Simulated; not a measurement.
# Ca2Au4, r2SCAN with spin-orbit coupling: a self-consistent calculation at fixed positions

Program: an electronic-structure code (development build), plane waves with its own PAW datasets. The cell is strained, with displaced atoms. It was generated, and needn't be a real material.

## Input

Lengths are in Å, energies in eV and positions fractional. Keys for the starting density, mixing and convergence are left out.

```yaml
crystal:
  lattice:
    - [-2.211894, 3.449907, 3.932454]
    - [4.488855, 0.006545, 0.031402]
    - [2.221975, 3.489094, -3.961166]
  atoms:
    - { symbol: Ca, position: [0.780426, 0.513683, 0.705463] }
    - { symbol: Ca, position: [0.190029, 0.461825, 0.312772] }
    - { symbol: Au, position: [0.272272, 0.180945, 0.89776] }
    - { symbol: Au, position: [0.665965, 0.197088, 0.281057] }
    - { symbol: Au, position: [0.765605, 0.857125, 0.101494] }
    - { symbol: Au, position: [0.372079, 0.875841, 0.713997] }
kpoints:
  mp_grid: { grid: [4, 5, 4], shift: [0.0, 0.5, 0.5] }
magnetization:
  noncollinear: true
  spin_orbit: true
scf:
  occupations: { method: fermi_dirac }
hamiltonian:
  pseudopotentials: { kind: paw_fr }
  xc: r2scan
basis:
  ecutwfc: 500
```

## Result

- Free energy: -56198.9385 eV per cell, -9366.4897 eV per atom (its zero depends on the PAW datasets)
- Energy extrapolated to zero smearing: -56198.9048 eV per cell
- Valence electrons: 96
- k-points at the start of the run: 40
- Spin: spinor wavefunctions, with every site's spin moment under 0.01 μB

Electrons near each atom are the smooth valence density's integral over a sphere (radii in Å: Ca 1.40, Au 1.40). The spheres may overlap, only waves up to 11 Å⁻¹ are summed, and the values aren't ionic charges.

| Atom | Electrons |
|---|---|
| Ca 1 | 8.50 |
| Ca 2 | 8.48 |
| Au 3 | 18.18 |
| Au 4 | 18.16 |
| Au 5 | 18.11 |
| Au 6 | 18.20 |

Long-wave Fourier components of the smooth valence density, as its integral over the cell times exp(-iG·r), in electrons:

| h k l | d, Å | Re | Im |
|---|---|---|---|
| 0 0 1 | 5.242 | 13.8 | 0.26 |
| 1 0 0 | 5.199 | -15.4 | 2.81 |
| 1 0 -1 | 3.962 | -24.9 | 6.35 |
| 0 1 0 | 3.929 | 16.3 | -6.30 |
| 1 -1 -1 | 3.882 | 6.05 | -0.12 |
| 0 1 1 | 3.774 | 2.44 | 2.57 |
| 1 -1 0 | 3.764 | -5.76 | -3.04 |
| 1 0 1 | 3.469 | 26.5 | -4.73 |
| 0 1 -1 | 2.751 | 18.0 | -2.86 |
| 1 1 0 | 2.743 | -15.1 | 1.00 |
| 1 -1 -2 | 2.723 | 19.8 | 2.44 |
| 2 -1 -1 | 2.707 | -14.2 | 0.94 |
| 0 0 2 | 2.621 | -20.5 | 0.34 |
| 1 -1 1 | 2.603 | 32.4 | 0.01 |

This state isn't known to be the ground state.
